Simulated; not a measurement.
# C2Rb2Pd, PBE: a self-consistent calculation at fixed positions

Program: an electronic-structure code (development build), plane waves with its own PAW datasets. The cell matches entry 1526412 of the Crystallography Open Database, at 0.973 times its volume per atom.

## Input

Lengths are in Å, energies in eV and positions fractional. Keys for the starting density, mixing and convergence are left out.

```yaml
crystal:
  lattice:
    - [2.654533, 4.597786, 0.0]
    - [-2.654533, 4.597786, 0.0]
    - [0.0, 0.0, 5.240401]
  atoms:
    - { symbol: C, position: [0.0, 0.0, 0.3809] }
    - { symbol: C, position: [0.0, 0.0, 0.6191] }
    - { symbol: Rb, position: [0.3333, 0.3334, 0.2775] }
    - { symbol: Rb, position: [0.6667, 0.6666, 0.7225] }
    - { symbol: Pd, position: [0.0, 0.0, 0.0] }
kpoints:
  mp_grid: { grid: [4, 4, 4], shift: [0.0, 0.0, 0.0] }
magnetization:
  spin_polarized: false
scf:
  occupations: { method: fermi_dirac }
  lower_state_search: "off"
hamiltonian:
  pseudopotentials: { kind: paw }
  xc: pbe
basis:
  ecutwfc: 420
```

## Result

- Free energy: -14009.2351 eV per cell, -2801.8470 eV per atom (its zero depends on the PAW datasets)
- Energy extrapolated to zero smearing: -14009.2350 eV per cell
- Valence electrons: 44
- k-points at the start of the run: 24
- Spin: not polarised

Electrons near each atom are the smooth valence density's integral over a sphere (radii in Å: C 1.06, Rb 1.40, Pd 1.40). The spheres may overlap, only waves up to 11 Å⁻¹ are summed, and the values aren't ionic charges.

| Atom | Electrons |
|---|---|
| C 1 | 4.33 |
| C 2 | 4.33 |
| Rb 3 | 7.48 |
| Rb 4 | 7.48 |
| Pd 5 | 17.59 |

Long-wave Fourier components of the smooth valence density, as its integral over the cell times exp(-iG·r), in electrons:

| h k l | d, Å | Re | Im |
|---|---|---|---|
| 0 0 1 | 5.240 | 8.25 | 0.00 |
| 0 1 0 | 4.598 | 15.3 | 0.00 |
| 1 0 0 | 4.598 | 15.3 | 0.00 |
| 1 1 0 | 4.598 | 15.3 | 0.00 |
| 0 1 1 | 3.456 | 1.36 | 0.00 |
| 0 1 -1 | 3.456 | 18.2 | 0.00 |
| 1 1 1 | 3.456 | 18.2 | 0.00 |
| 1 1 -1 | 3.456 | 1.36 | 0.00 |
| 1 0 1 | 3.456 | 1.36 | 0.00 |
| 1 0 -1 | 3.456 | 18.2 | 0.00 |
| 1 2 0 | 2.655 | 21.3 | 0.00 |
| 1 -1 0 | 2.655 | 21.3 | 0.00 |
| 2 1 0 | 2.655 | 21.3 | 0.00 |
| 0 0 2 | 2.620 | 4.27 | 0.00 |

This state isn't known to be the ground state.
